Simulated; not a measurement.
# CeS2Cs, PBE: a self-consistent calculation at fixed positions

Program: an electronic-structure code (development build), plane waves with its own PAW datasets. The cell is a known structure type with other elements put in, then strained and with its atoms displaced. It was generated, and needn't be a real material.

## Input

Lengths are in Å, energies in eV and positions fractional. Keys for the starting density, mixing and convergence are left out.

```yaml
crystal:
  lattice:
    - [2.341571, 3.633827, -0.095024]
    - [-2.186341, 3.544205, -0.141091]
    - [0.030838, -2.637054, 7.799688]
  atoms:
    - { symbol: Ce, position: [0.493891, 0.514105, 0.509134] }
    - { symbol: S, position: [0.24214, 0.237283, 0.717705] }
    - { symbol: S, position: [0.76115, 0.75647, 0.288197] }
    - { symbol: Cs, position: [0.946225, 0.999689, 0.982389] }
kpoints:
  mp_grid: { grid: [5, 5, 3], shift: [0.5, 0.5, 0.5] }
magnetization:
  spin_polarized: false
scf:
  occupations: { method: fermi_dirac }
  lower_state_search: "off"
hamiltonian:
  pseudopotentials: { kind: paw }
  xc: pbe
basis:
  ecutwfc: 420
```

## Result

- Free energy: -14056.9855 eV per cell, -3514.2464 eV per atom (its zero depends on the PAW datasets)
- Energy extrapolated to zero smearing: -14056.8203 eV per cell
- Valence electrons: 33
- k-points at the start of the run: 38
- Spin: not polarised

Electrons near each atom are the smooth valence density's integral over a sphere (radii in Å: Ce 1.40, S 1.32, Cs 1.40). The spheres may overlap, only waves up to 11 Å⁻¹ are summed, and the values aren't ionic charges.

| Atom | Electrons |
|---|---|
| Ce 1 | 9.20 |
| S 2 | 5.34 |
| S 3 | 5.27 |
| Cs 4 | 6.74 |

Long-wave Fourier components of the smooth valence density, as its integral over the cell times exp(-iG·r), in electrons:

| h k l | d, Å | Re | Im |
|---|---|---|---|
| 0 0 1 | 7.707 | -5.06 | 1.41 |
| 0 0 2 | 3.854 | 3.90 | 0.49 |
| 1 0 0 | 3.836 | -1.66 | 1.22 |
| 1 0 -1 | 3.713 | 3.05 | 1.50 |
| 0 1 0 | 3.674 | -1.32 | 0.55 |
| 0 1 -1 | 3.627 | 3.07 | -0.91 |
| 1 1 -1 | 3.574 | -1.15 | 0.92 |
| 1 1 0 | 3.360 | 2.58 | 0.90 |
| 1 0 1 | 3.210 | 14.0 | 1.20 |
| 1 1 -2 | 3.137 | 13.7 | 0.97 |
| 0 1 1 | 3.074 | 13.3 | -0.33 |
| 1 0 -2 | 3.005 | 0.49 | -0.29 |
| 0 1 -2 | 2.993 | 0.34 | -0.63 |
| 1 1 1 | 2.746 | -0.21 | 1.47 |

This state isn't known to be the ground state.
